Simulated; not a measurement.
# CoPb2, PBE0: a self-consistent calculation at fixed positions

Program: an electronic-structure code (development build), plane waves with its own PAW datasets. The cell is a known structure type with other elements put in, at an estimated volume. It was generated, and needn't be a real material.

## Input

Lengths are in Å, energies in eV and positions fractional. Keys for the starting density, mixing and convergence are left out.

```yaml
crystal:
  lattice:
    - [3.44285, 2.011196, 0.0]
    - [3.44285, -2.011196, 0.0]
    - [2.187074, 0.0, -15.290659]
  atoms:
    - { symbol: Co, position: [0.0, 0.0, 0.0] }
    - { symbol: Pb, position: [0.636, 0.636, 0.104] }
    - { symbol: Pb, position: [0.363, 0.363, 0.916] }
kpoints:
  mp_grid: { grid: [3, 3, 1], shift: [0, 0, 0] }
magnetization:
  spin_polarized: false
scf:
  occupations: { method: gaussian, width: 0.0115 }
hamiltonian:
  pseudopotentials: { kind: paw }
  xc: pbe0
basis:
  ecutwfc: 420
```

## Result

The hybrid ran on the mesh above. Its free energy and density were then corrected to a 5×5×2 mesh, by adding the change that a PBE run showed between the two meshes.

- Free energy: -28935.4178 eV per cell, -9645.1393 eV per atom (its zero depends on the PAW datasets)
- Valence electrons: 45
- k-points at the start of the run: 4
- Spin: not polarised

Electrons near each atom are the smooth valence density's integral over a sphere (radii in Å: Co 1.39, Pb 1.40). The spheres may overlap, only waves up to 11 Å⁻¹ are summed, and the values aren't ionic charges.

| Atom | Electrons |
|---|---|
| Co 1 | 16.60 |
| Pb 2 | 11.91 |
| Pb 3 | 12.02 |

Long-wave Fourier components of the smooth valence density, as its integral over the cell times exp(-iG·r), in electrons:

| h k l | d, Å | Re | Im |
|---|---|---|---|
| 0 0 1 | 15.291 | 39.3 | -1.42 |
| 0 0 2 | 7.645 | 25.6 | -1.18 |
| 0 0 3 | 5.097 | 11.0 | 0.83 |
| 0 0 4 | 3.823 | 1.22 | 3.30 |
| 0 1 0 | 3.464 | 2.48 | -0.03 |
| 1 0 0 | 3.464 | 2.48 | -0.03 |
| 0 1 1 | 3.432 | 11.5 | 0.13 |
| 1 0 1 | 3.432 | 11.5 | 0.13 |
| 1 1 1 | 3.431 | 2.27 | 0.65 |
| 1 1 0 | 3.408 | 11.1 | -0.01 |
| 0 1 -1 | 3.327 | -2.47 | -1.06 |
| 1 0 -1 | 3.327 | -2.47 | -1.06 |
| 1 1 2 | 3.291 | -2.38 | 1.89 |
| 0 1 2 | 3.244 | 20.3 | -0.88 |

This state isn't known to be the ground state.
